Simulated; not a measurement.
# H8N4Na4, revPBE: a self-consistent calculation at fixed positions

Program: an electronic-structure code (development build), plane waves with its own PAW datasets. The cell is a slab in vacuum. It was generated, and needn't be a real material.

## Input

Lengths are in Å, energies in eV and positions fractional. Keys for the starting density, mixing and convergence are left out.

```yaml
crystal:
  lattice:
    - [5.875936, 0.0, 0.0]
    - [2.923914, -6.074599, 0.0]
    - [0.0, 0.0, 15.603424]
  atoms:
    - { symbol: H, position: [0.259797, 0.983695, 0.07212] }
    - { symbol: H, position: [0.270968, 0.140699, 0.009839] }
    - { symbol: H, position: [0.422666, 0.345519, 0.156739] }
    - { symbol: H, position: [0.62171, 0.116597, 0.171853] }
    - { symbol: H, position: [0.20937, 0.926546, 0.227125] }
    - { symbol: H, position: [0.203715, 0.792211, 0.282158] }
    - { symbol: H, position: [0.050663, 0.565641, 0.135365] }
    - { symbol: H, position: [0.849195, 0.790735, 0.120306] }
    - { symbol: "N", position: [0.21833, 0.027338, 0.016676] }
    - { symbol: "N", position: [0.596756, 0.279442, 0.197448] }
    - { symbol: "N", position: [0.269502, 0.866451, 0.286085] }
    - { symbol: "N", position: [0.907557, 0.644259, 0.098721] }
    - { symbol: Na, position: [0.654904, 0.624711, 0.227623] }
    - { symbol: Na, position: [0.855009, 0.140181, 0.327368] }
    - { symbol: Na, position: [0.832236, 0.274902, 0.060589] }
    - { symbol: Na, position: [0.32471, 0.236327, 0.308639] }
kpoints:
  mp_grid: { grid: [4, 3, 1], shift: [0.0, 0.0, 0.0] }
magnetization:
  spin_polarized: false
scf:
  occupations: { method: fermi_dirac }
  lower_state_search: "off"
hamiltonian:
  pseudopotentials: { kind: paw }
  xc: revpbe
basis:
  ecutwfc: 420
```

## Result

- Free energy: -7618.4579 eV per cell, -476.1536 eV per atom (its zero depends on the PAW datasets)
- Energy extrapolated to zero smearing: -7618.3696 eV per cell
- Valence electrons: 64
- k-points at the start of the run: 7
- Spin: not polarised

Electrons near each atom are the smooth valence density's integral over a sphere (radii in Å: H 0.66, N 1.02, Na 1.40). The spheres may overlap, only waves up to 11 Å⁻¹ are summed, and the values aren't ionic charges.

| Atom | Electrons |
|---|---|
| H 1 | 1.21 |
| H 2 | 1.12 |
| H 3 | 0.81 |
| H 4 | 0.83 |
| H 5 | 1.01 |
| H 6 | 1.65 |
| H 7 | 1.09 |
| H 8 | 1.11 |
| N 9 | 5.32 |
| N 10 | 5.02 |
| N 11 | 5.53 |
| N 12 | 5.25 |
| Na 13 | 8.33 |
| Na 14 | 8.28 |
| Na 15 | 8.28 |
| Na 16 | 8.23 |

Long-wave Fourier components of the smooth valence density, as its integral over the cell times exp(-iG·r), in electrons:

| h k l | d, Å | Re | Im |
|---|---|---|---|
| 0 0 1 | 15.603 | 16.0 | -46.3 |
| 0 0 2 | 7.802 | -15.9 | -6.12 |
| 0 1 0 | 6.075 | 4.91 | -13.8 |
| 0 1 1 | 5.661 | -10.4 | -2.35 |
| 0 1 -1 | 5.661 | 5.81 | -0.12 |
| 1 0 0 | 5.295 | 1.45 | 5.87 |
| 1 1 0 | 5.285 | 7.01 | -12.3 |
| 0 0 3 | 5.201 | 15.4 | 4.24 |
| 1 0 1 | 5.014 | 10.6 | 8.88 |
| 1 0 -1 | 5.014 | -0.27 | 1.59 |
| 1 1 1 | 5.006 | -5.54 | -13.0 |
| 1 1 -1 | 5.006 | 5.26 | -2.83 |
| 0 1 2 | 4.793 | 7.58 | 8.66 |
| 0 1 -2 | 4.793 | -2.40 | -11.9 |

This state isn't known to be the ground state.
